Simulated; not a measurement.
# Mg2Fe4O8, a composed functional: a self-consistent calculation at fixed positions

Program: an electronic-structure code (development build), plane waves with its own PAW datasets. The cell is a crystal's, with a point defect. It was generated, and needn't be a real material. It carries a charge of -1 e.

## Input

Lengths are in Å, energies in eV and positions fractional. Keys for the starting density, mixing and convergence are left out.

```yaml
crystal:
  lattice:
    - [-0.018723, 4.154197, 4.174826]
    - [4.153174, 0.031991, 4.124112]
    - [4.140123, 4.090432, 0.045042]
  atoms:
    - { symbol: Mg, position: [0.999673, 0.008819, 0.999432] }
    - { symbol: Fe, position: [0.252858, 0.221578, 0.262579] }
    - { symbol: Fe, position: [0.632807, 0.609986, 0.633073] }
    - { symbol: Mg, position: [0.119541, 0.613612, 0.651491] }
    - { symbol: Fe, position: [0.641805, 0.621853, 0.125627] }
    - { symbol: Fe, position: [0.614996, 0.113491, 0.633761] }
    - { symbol: O, position: [0.341021, 0.368853, 0.387237] }
    - { symbol: O, position: [0.381556, 0.865047, 0.882563] }
    - { symbol: O, position: [0.363935, 0.382278, 0.875778] }
    - { symbol: O, position: [0.865653, 0.373671, 0.904766] }
    - { symbol: O, position: [0.875958, 0.378123, 0.382646] }
    - { symbol: O, position: [0.872325, 0.864902, 0.883626] }
    - { symbol: O, position: [0.359131, 0.884047, 0.378023] }
    - { symbol: O, position: [0.877724, 0.898318, 0.349209] }
kpoints:
  mp_grid: { grid: [4, 4, 4], shift: [0.5, 0.0, 0.0] }
magnetization:
  spin_polarized: false
scf:
  occupations: { method: fermi_dirac }
  lower_state_search: "off"
hamiltonian:
  pseudopotentials: { kind: paw }
  xc: { exchange: { b88: 0.82, rpbe: 0.18 }, correlation: pbe }
total_charge: -1
basis:
  ecutwfc: 420
```

## Result

- Free energy: -26337.6981 eV per cell, -1881.2642 eV per atom (its zero depends on the PAW datasets)
- Energy extrapolated to zero smearing: -26337.4932 eV per cell
- Valence electrons: 133
- k-points at the start of the run: 32
- Spin: not polarised

Electrons near each atom are the smooth valence density's integral over a sphere (radii in Å: Mg 1.40, Fe 1.40, O 0.95). The spheres may overlap, only waves up to 11 Å⁻¹ are summed, and the values aren't ionic charges.

| Atom | Electrons |
|---|---|
| Mg 1 | 11.67 |
| Fe 2 | 17.90 |
| Fe 3 | 15.86 |
| Mg 4 | 9.95 |
| Fe 5 | 16.11 |
| Fe 6 | 15.87 |
| O 7 | 5.71 |
| O 8 | 5.71 |
| O 9 | 5.73 |
| O 10 | 5.79 |
| O 11 | 5.69 |
| O 12 | 5.76 |
| O 13 | 5.84 |
| O 14 | 5.76 |

Long-wave Fourier components of the smooth valence density, as the integral over the cell of the density times exp(-iG·r), in electrons:

| h k l | d, Å | Re | Im |
|---|---|---|---|
| 1 0 0 | 4.820 | -12.5 | 9.72 |
| 1 1 1 | 4.791 | -8.48 | -1.92 |
| 0 1 0 | 4.741 | -5.35 | 0.67 |
| 0 0 1 | 4.721 | -4.93 | 2.76 |
| 0 1 1 | 4.156 | -6.63 | 3.36 |
| 1 1 0 | 4.126 | -8.38 | -7.72 |
| 1 0 1 | 4.105 | -3.49 | -3.83 |
| 2 1 1 | 2.945 | 22.4 | -0.08 |
| 1 -1 0 | 2.932 | 22.0 | -3.31 |
| 1 0 -1 | 2.930 | 22.2 | 5.22 |
| 1 2 1 | 2.926 | 13.8 | -3.02 |
| 1 1 2 | 2.909 | 13.6 | -3.25 |
| 0 1 -1 | 2.877 | 13.5 | 6.50 |
| 1 -1 -1 | 2.513 | 18.7 | 22.9 |

This state isn't known to be the ground state. Spin polarisation was switched off, and a magnetic state may lie much lower.
